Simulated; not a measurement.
# SnI4, PBEsol: a self-consistent calculation at fixed positions

Program: an electronic-structure code (development build), plane waves with its own PAW datasets. The cell matches entry 1010043 of the Crystallography Open Database, at 0.970 times its volume per atom.

## Input

Lengths are in Å, energies in eV and positions fractional. Keys for the starting density, mixing and convergence are left out.

```yaml
crystal:
  lattice:
    - [6.058762, 0.0, 0.0]
    - [0.0, 6.058762, 0.0]
    - [0.0, 0.0, 6.058762]
  atoms:
    - { symbol: Sn, position: [0.0, 0.0, 0.0] }
    - { symbol: I, position: [0.25, 0.25, 0.25] }
    - { symbol: I, position: [0.75, 0.75, 0.25] }
    - { symbol: I, position: [0.25, 0.75, 0.75] }
    - { symbol: I, position: [0.75, 0.25, 0.75] }
kpoints:
  mp_grid: { grid: [3, 3, 3], shift: [0.0, 0.0, 0.0] }
magnetization:
  spin_polarized: false
scf:
  occupations: { method: cold, width: 0.0578 }
  lower_state_search: "off"
hamiltonian:
  pseudopotentials: { kind: paw }
  xc: pbesol
basis:
  ecutwfc: 420
```

## Result

- Free energy: -35680.2026 eV per cell, -7136.0405 eV per atom (its zero depends on the PAW datasets)
- Energy extrapolated to zero smearing: -35680.2026 eV per cell
- Valence electrons: 82
- k-points at the start of the run: 4
- Spin: not polarised

Electrons near each atom are the smooth valence density's integral over a sphere (radii in Å: Sn 1.40, I 1.40). The spheres may overlap, only waves up to 11 Å⁻¹ are summed, and the values aren't ionic charges.

| Atom | Electrons |
|---|---|
| Sn 1 | 12.34 |
| I 2 | 15.10 |
| I 3 | 15.10 |
| I 4 | 15.10 |
| I 5 | 15.10 |

Long-wave Fourier components of the smooth valence density, as its integral over the cell times exp(-iG·r), in electrons:

| h k l | d, Å | Re | Im |
|---|---|---|---|
| 0 0 1 | 6.059 | 11.9 | 0.00 |
| 0 1 0 | 6.059 | 11.9 | 0.00 |
| 1 0 0 | 6.059 | 11.9 | 0.00 |
| 0 1 1 | 4.284 | 10.0 | 0.00 |
| 0 1 -1 | 4.284 | 10.0 | 0.00 |
| 1 0 1 | 4.284 | 10.0 | 0.00 |
| 1 0 -1 | 4.284 | 10.0 | 0.00 |
| 1 1 0 | 4.284 | 10.0 | 0.00 |
| 1 -1 0 | 4.284 | 10.0 | 0.00 |
| 1 1 1 | 3.498 | 9.12 | 45.6 |
| 1 1 -1 | 3.498 | 9.12 | -45.6 |
| 1 -1 1 | 3.498 | 9.12 | -45.6 |
| 1 -1 -1 | 3.498 | 9.12 | 45.6 |
| 0 0 2 | 3.029 | -32.5 | 0.00 |

This state isn't known to be the ground state.
